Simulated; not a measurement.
# F2Ni2Br2, PBE: a self-consistent calculation at fixed positions

Program: an electronic-structure code (development build), plane waves with its own PAW datasets. The cell is a known structure type with other elements put in, at an estimated volume. It was generated, and needn't be a real material.

## Input

Lengths are in Å, energies in eV and positions fractional. Keys for the starting density, mixing and convergence are left out.

```yaml
crystal:
  lattice:
    - [3.54400068, 0.0, 0.0]
    - [0.0, 3.16062953, 0.0]
    - [0.0, 0.0, 7.57028034]
  atoms:
    - { symbol: F, position: [0.0, 0.5, 0.113] }
    - { symbol: F, position: [0.5, 0.0, 0.887] }
    - { symbol: Ni, position: [0.0, 0.0, 0.98], spin: 2, spin_axis: [-0.2555, -0.56722, 0.78293] }
    - { symbol: Ni, position: [0.5, 0.5, 0.02], spin: 2, spin_axis: [0.87914, 0.32057, 0.35263] }
    - { symbol: Br, position: [0.0, 0.0, 0.336] }
    - { symbol: Br, position: [0.5, 0.5, 0.664] }
kpoints:
  mp_grid: { grid: [5, 6, 3], shift: [0.0, 0.0, 0.0] }
magnetization:
  noncollinear: true
  spin_orbit: false
scf:
  occupations: { method: fermi_dirac }
hamiltonian:
  pseudopotentials: { kind: paw }
  xc: pbe
basis:
  ecutwfc: 420
```

## Result

- Free energy: -18852.9695 eV per cell, -3142.1616 eV per atom (its zero depends on the PAW datasets)
- Energy extrapolated to zero smearing: -18852.8425 eV per cell
- Valence electrons: 64
- k-points at the start of the run: 24
- Spin: spinor wavefunctions
- Total spin moment of the cell: about (1.4, -0.6, 2.5) μB

Electrons near each atom are the smooth valence density's integral over a sphere (radii in Å: F 0.96, Ni 1.38, Br 1.40). The spheres may overlap, only waves up to 11 Å⁻¹ are summed, and the values aren't ionic charges. The spin moments are the program's own, under a smooth weight round each atom that overlaps its neighbours', so an atom can show some of a neighbour's spin and they needn't add up to the total.

| Atom | Electrons | Spin moment (x, y, z), μB |
|---|---|---|
| F 1 | 6.88 | 0.17, -0.07, 0.32 |
| F 2 | 6.88 | 0.17, -0.07, 0.32 |
| Ni 3 | 18.58 | 0.53, -0.21, 0.97 |
| Ni 4 | 18.58 | 0.53, -0.21, 0.97 |
| Br 5 | 6.00 | 0.07, -0.03, 0.12 |
| Br 6 | 6.00 | 0.07, -0.03, 0.12 |

Long-wave Fourier components of the smooth valence density, as its integral over the cell times exp(-iG·r), in electrons:

| h k l | d, Å | Re | Im |
|---|---|---|---|
| 0 0 1 | 7.570 | 37.6 | 0.00 |
| 0 0 2 | 3.785 | 26.8 | 0.00 |
| 1 0 1 | 3.210 | 0.00 | -9.08 |
| 1 0 -1 | 3.210 | 0.00 | 9.08 |
| 0 1 1 | 2.917 | 0.00 | 5.46 |
| 0 1 -1 | 2.917 | 0.00 | -5.46 |
| 0 0 3 | 2.523 | 21.8 | 0.00 |
| 0 1 2 | 2.426 | 0.00 | 18.2 |
| 0 1 -2 | 2.426 | 0.00 | -18.2 |
| 1 1 0 | 2.359 | 17.7 | 0.00 |
| 1 -1 0 | 2.359 | 17.7 | 0.00 |
| 1 1 1 | 2.252 | 14.9 | 0.00 |
| 1 1 -1 | 2.252 | 14.9 | 0.00 |
| 1 -1 1 | 2.252 | 14.9 | 0.00 |

This state isn't known to be the ground state.
